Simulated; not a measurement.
# F12Tl2Cs6, r2SCAN: a self-consistent calculation at fixed positions

Program: an electronic-structure code (development build), plane waves with its own PAW datasets. The cell is strained, with displaced atoms. It was generated, and needn't be a real material.

## Input

Lengths are in Å, energies in eV and positions fractional. Keys for the starting density, mixing and convergence are left out.

```yaml
crystal:
  lattice:
    - [-3.311771, 9.97416, 4.842437]
    - [6.625697, 0.004591, -0.008182]
    - [3.320952, 3.276621, -4.734333]
  atoms:
    - { symbol: F, position: [0.001682, 0.283969, 0.008058] }
    - { symbol: F, position: [0.496461, 0.284405, 0.505128] }
    - { symbol: F, position: [0.143544, 0.996509, 0.143607] }
    - { symbol: F, position: [0.646986, 0.006131, 0.641781] }
    - { symbol: F, position: [0.003907, 0.71522, 0.996003] }
    - { symbol: F, position: [0.5043, 0.714198, 0.496837] }
    - { symbol: F, position: [0.352755, 0.003913, 0.352376] }
    - { symbol: F, position: [0.852476, 0.991814, 0.855743] }
    - { symbol: Tl, position: [0.002545, 0.995186, 0.001167] }
    - { symbol: Tl, position: [0.499804, 0.996407, 0.504823] }
    - { symbol: F, position: [0.105083, 0.205988, 0.699645] }
    - { symbol: F, position: [0.605955, 0.212713, 0.183847] }
    - { symbol: F, position: [0.395063, 0.783383, 0.811016] }
    - { symbol: F, position: [0.895975, 0.79424, 0.313819] }
    - { symbol: Cs, position: [0.250132, 0.499139, 0.251291] }
    - { symbol: Cs, position: [0.751257, 0.508876, 0.748001] }
    - { symbol: Cs, position: [0.370955, 0.254865, 0.862474] }
    - { symbol: Cs, position: [0.872526, 0.243408, 0.371143] }
    - { symbol: Cs, position: [0.125125, 0.752205, 0.624367] }
    - { symbol: Cs, position: [0.628314, 0.747584, 0.122753] }
kpoints:
  mp_grid: { grid: [2, 4, 3], shift: [0.0, 0.0, 0.5] }
magnetization:
  spin_polarized: false
scf:
  occupations: { method: cold, width: 0.0166 }
  lower_state_search: "off"
hamiltonian:
  pseudopotentials: { kind: paw }
  xc: r2scan
basis:
  ecutwfc: 500
```

## Result

- Free energy: -66759.6500 eV per cell, -3337.9825 eV per atom (its zero depends on the PAW datasets)
- Energy extrapolated to zero smearing: -66759.6500 eV per cell
- Valence electrons: 164
- k-points at the start of the run: 14
- Spin: not polarised

Electrons near each atom are the smooth valence density's integral over a sphere (radii in Å: F 0.96, Tl 1.40, Cs 1.40). The spheres may overlap, only waves up to 11 Å⁻¹ are summed, and the values aren't ionic charges.

| Atom | Electrons |
|---|---|
| F 1 | 6.82 |
| F 2 | 6.83 |
| F 3 | 6.86 |
| F 4 | 6.83 |
| F 5 | 6.85 |
| F 6 | 6.83 |
| F 7 | 6.80 |
| F 8 | 6.80 |
| Tl 9 | 12.63 |
| Tl 10 | 12.44 |
| F 11 | 6.82 |
| F 12 | 6.77 |
| F 13 | 6.80 |
| F 14 | 6.79 |
| Cs 15 | 6.69 |
| Cs 16 | 6.69 |
| Cs 17 | 6.72 |
| Cs 18 | 6.72 |
| Cs 19 | 6.72 |
| Cs 20 | 6.72 |

Long-wave Fourier components of the smooth valence density, as its integral over the cell times exp(-iG·r), in electrons:

| h k l | d, Å | Re | Im |
|---|---|---|---|
| 1 0 0 | 10.957 | 0.39 | -0.24 |
| 0 0 1 | 5.685 | 0.24 | 0.55 |
| 0 1 1 | 5.653 | -0.77 | 0.06 |
| 1 -1 0 | 5.640 | 1.80 | -0.41 |
| 2 0 0 | 5.478 | 33.7 | -0.85 |
| 1 -1 -1 | 5.443 | 35.1 | -0.63 |
| 0 1 0 | 5.431 | 35.8 | 0.91 |
| 1 0 1 | 5.396 | 36.4 | -1.20 |
| 1 0 -1 | 4.757 | 37.7 | 0.39 |
| 1 1 1 | 4.688 | 21.0 | -1.44 |
| 2 -1 0 | 4.681 | 20.8 | -0.96 |
| 2 -1 -1 | 4.349 | 0.24 | -0.89 |
| 1 1 0 | 4.342 | 0.47 | 0.86 |
| 2 0 1 | 4.287 | 0.01 | -1.47 |

This state isn't known to be the ground state.
